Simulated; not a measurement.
# AuNi2S2, r2SCAN: a self-consistent calculation at fixed positions

Program: an electronic-structure code (development build), plane waves with its own PAW datasets. The cell is a known structure type with other elements put in, then strained and with its atoms displaced. It was generated, and needn't be a real material.

## Input

Lengths are in Å, energies in eV and positions fractional. Keys for the starting density, mixing and convergence are left out.

```yaml
crystal:
  lattice:
    - [-0.003289, 3.548157, -0.008033]
    - [3.492035, -0.003289, 0.064981]
    - [1.629287, 1.786661, -6.228542]
  atoms:
    - { symbol: Au, position: [0.988882, 0.998488, 0.99221] }
    - { symbol: Ni, position: [0.683669, 0.182425, 0.529566] }
    - { symbol: Ni, position: [0.21907, 0.809387, 0.496238] }
    - { symbol: S, position: [0.397988, 0.408387, 0.295905] }
    - { symbol: S, position: [0.620522, 0.688624, 0.712071] }
kpoints:
  mp_grid: { grid: [5, 5, 3], shift: [0.0, 0.5, 0.5] }
magnetization:
  spin_polarized: true
scf:
  occupations: { method: gaussian, width: 0.2232 }
hamiltonian:
  pseudopotentials: { kind: paw }
  xc: r2scan
basis:
  ecutwfc: 500
```

## Result

- Free energy: -26664.1299 eV per cell, -5332.8260 eV per atom (its zero depends on the PAW datasets)
- Energy extrapolated to zero smearing: -26664.0819 eV per cell
- Valence electrons: 67
- k-points at the start of the run: 38
- Spin: collinear, with every site's spin moment under 0.01 μB

Electrons near each atom are the smooth valence density's integral over a sphere (radii in Å: Au 1.40, Ni 1.38, S 1.32). The spheres may overlap, only waves up to 11 Å⁻¹ are summed, and the values aren't ionic charges.

| Atom | Electrons |
|---|---|
| Au 1 | 17.62 |
| Ni 2 | 18.80 |
| Ni 3 | 18.46 |
| S 4 | 5.61 |
| S 5 | 5.99 |

Long-wave Fourier components of the smooth valence density, as its integral over the cell times exp(-iG·r), in electrons:

| h k l | d, Å | Re | Im |
|---|---|---|---|
| 0 0 1 | 6.254 | -18.8 | 3.56 |
| 1 0 1 | 3.417 | 10.5 | 1.79 |
| 1 0 0 | 3.409 | 5.13 | 0.22 |
| 0 1 0 | 3.394 | 20.4 | 1.60 |
| 0 1 1 | 3.330 | 1.13 | 2.35 |
| 0 0 2 | 3.127 | 34.2 | -2.97 |
| 0 1 -1 | 2.726 | 1.96 | -2.88 |
| 1 0 2 | 2.708 | 17.1 | 1.70 |
| 1 0 -1 | 2.696 | 19.3 | 2.21 |
| 0 1 2 | 2.629 | 18.6 | -0.84 |
| 1 -1 0 | 2.490 | -9.62 | -5.07 |
| 1 1 1 | 2.486 | -9.09 | -5.66 |
| 1 -1 1 | 2.337 | 29.1 | 4.96 |
| 1 1 0 | 2.329 | 28.3 | 7.50 |

This state isn't known to be the ground state.
